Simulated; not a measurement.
# Co2O6Sr2, PBE +U: a self-consistent calculation at fixed positions

Program: an electronic-structure code (development build), plane waves with its own PAW datasets. The cell is a known structure type with other elements put in, at an estimated volume. It was generated, and needn't be a real material.

## Input

Lengths are in Å, energies in eV and positions fractional. Keys for the starting density, mixing and convergence are left out.

```yaml
crystal:
  lattice:
    - [3.82449003, 0.0, 0.0]
    - [0.0, 3.82449003, 0.0]
    - [0.0, 0.0, 7.64898005]
  atoms:
    - { symbol: Co, position: [0.0, 0.0, 0.0], spin: 5.0 }
    - { symbol: Co, position: [0.0, 0.0, 0.5], spin: 5.0 }
    - { symbol: O, position: [0.5, 0.0, 0.0] }
    - { symbol: O, position: [0.5, 0.0, 0.5] }
    - { symbol: O, position: [0.0, 0.5, 0.0] }
    - { symbol: O, position: [0.0, 0.5, 0.5] }
    - { symbol: O, position: [0.0, 0.0, 0.25] }
    - { symbol: O, position: [0.0, 0.0, 0.75] }
    - { symbol: Sr, position: [0.5, 0.5, 0.25] }
    - { symbol: Sr, position: [0.5, 0.5, 0.75] }
kpoints:
  mp_grid: { grid: [5, 5, 3], shift: [0.0, 0.0, 0.0] }
magnetization:
  spin_polarized: true
scf:
  occupations: { method: fermi_dirac }
hamiltonian:
  pseudopotentials: { kind: paw }
  xc: pbe
  hubbard:
    projectors: all-electron-ortho-atomic
    sites: [{ species: Co, l: d, u_eff: 1.96 }]
basis:
  ecutwfc: 420
```

## Result

- Free energy: -20744.6127 eV per cell, -2074.4613 eV per atom (its zero depends on the PAW datasets)
- Energy extrapolated to zero smearing: -20744.5180 eV per cell
- Valence electrons: 90
- k-points at the start of the run: 38 (the crystal's symmetry wasn't imposed)
- Spin: collinear
- Total spin moment of the cell: about 4.4 μB

Electrons near each atom are the smooth valence density's integral over a sphere (radii in Å: Co 1.39, O 0.95, Sr 1.40). The spheres may overlap, only waves up to 11 Å⁻¹ are summed, and the values aren't ionic charges. The spin moments are the program's own, from other spheres that don't overlap.

| Atom | Electrons | Spin moment, μB |
|---|---|---|
| Co 1 | 17.64 | 1.79 |
| Co 2 | 17.64 | 1.79 |
| O 3 | 5.64 | 0.07 |
| O 4 | 5.64 | 0.07 |
| O 5 | 5.64 | 0.07 |
| O 6 | 5.64 | 0.07 |
| O 7 | 5.64 | 0.09 |
| O 8 | 5.64 | 0.09 |
| Sr 9 | 8.11 | 0.01 |
| Sr 10 | 8.11 | 0.01 |

Long-wave Fourier components of the smooth valence density, as its integral over the cell times exp(-iG·r), in electrons:

| h k l | d, Å | Re | Im |
|---|---|---|---|
| 0 1 0 | 3.825 | 25.5 | 0.00 |
| 1 0 0 | 3.825 | 25.5 | 0.00 |
| 0 0 2 | 3.825 | 25.5 | 0.00 |
| 1 1 0 | 2.704 | 23.1 | 0.00 |
| 1 -1 0 | 2.704 | 23.1 | 0.00 |
| 0 1 2 | 2.704 | 23.1 | 0.00 |
| 0 1 -2 | 2.704 | 23.1 | 0.00 |
| 1 0 2 | 2.704 | 23.1 | 0.00 |
| 1 0 -2 | 2.704 | 23.1 | 0.00 |
| 1 1 1 | 2.550 | 0.05 | 0.00 |
| 1 1 -1 | 2.550 | 0.05 | 0.00 |
| 1 -1 1 | 2.550 | -0.05 | 0.00 |
| 1 -1 -1 | 2.550 | -0.05 | 0.00 |
| 1 1 2 | 2.208 | -5.72 | 0.00 |

This state isn't known to be the ground state.
